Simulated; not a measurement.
# SbP6, r2SCAN: a self-consistent calculation at fixed positions

Program: an electronic-structure code (development build), plane waves with its own PAW datasets. The cell is a crystal's, with a point defect. It was generated, and needn't be a real material.

## Input

Lengths are in Å, energies in eV and positions fractional. Keys for the starting density, mixing and convergence are left out.

```yaml
crystal:
  lattice:
    - [0.002188, 4.6174, 4.614322]
    - [4.621579, -0.00335, 4.61986]
    - [4.61808, 4.619439, 0.00015]
  atoms:
    - { symbol: Sb, position: [0.005066, 0.00482, 0.000927] }
    - { symbol: P, position: [0.767644, 0.242152, 0.230644] }
    - { symbol: P, position: [0.239559, 0.775604, 0.226116] }
    - { symbol: P, position: [0.241809, 0.76253, 0.771732] }
    - { symbol: P, position: [0.786037, 0.216006, 0.768235] }
    - { symbol: P, position: [0.218036, 0.24425, 0.770541] }
    - { symbol: P, position: [0.772399, 0.77222, 0.216302] }
kpoints:
  mp_grid: { grid: [4, 4, 4], shift: [0.0, 0.0, 0.0] }
magnetization:
  spin_polarized: false
scf:
  occupations: { method: tetrahedron }
  lower_state_search: "off"
hamiltonian:
  pseudopotentials: { kind: paw }
  xc: r2scan
basis:
  ecutwfc: 500
```

## Result

- Free energy: -11033.3705 eV per cell, -1576.1958 eV per atom (its zero depends on the PAW datasets)
- Valence electrons: 45
- k-points at the start of the run: 36
- Spin: not polarised

Electrons near each atom are the smooth valence density's integral over a sphere (radii in Å: Sb 1.40, P 1.39). The spheres may overlap, only waves up to 11 Å⁻¹ are summed, and the values aren't ionic charges.

| Atom | Electrons |
|---|---|
| Sb 1 | 14.99 |
| P 2 | 4.34 |
| P 3 | 4.40 |
| P 4 | 4.31 |
| P 5 | 4.46 |
| P 6 | 4.46 |
| P 7 | 4.35 |

Long-wave Fourier components of the smooth valence density, as its integral over the cell times exp(-iG·r), in electrons:

| h k l | d, Å | Re | Im |
|---|---|---|---|
| 0 1 0 | 5.338 | 14.7 | -0.38 |
| 1 1 1 | 5.333 | 14.3 | -0.91 |
| 0 0 1 | 5.332 | 15.4 | -0.02 |
| 1 0 0 | 5.329 | 15.1 | -0.46 |
| 1 0 1 | 4.620 | 18.0 | 0.18 |
| 0 1 1 | 4.619 | 17.8 | -0.06 |
| 1 1 0 | 4.617 | 17.9 | -1.21 |
| 0 1 -1 | 3.268 | 5.80 | 0.06 |
| 1 2 1 | 3.267 | 5.53 | -0.58 |
| 1 -1 0 | 3.267 | 5.73 | 0.79 |
| 1 1 2 | 3.266 | 5.65 | -0.14 |
| 2 1 1 | 3.264 | 5.67 | -1.01 |
| 1 0 -1 | 3.263 | 5.77 | -0.52 |
| 1 -1 1 | 2.787 | 7.32 | 0.12 |

This state isn't known to be the ground state.
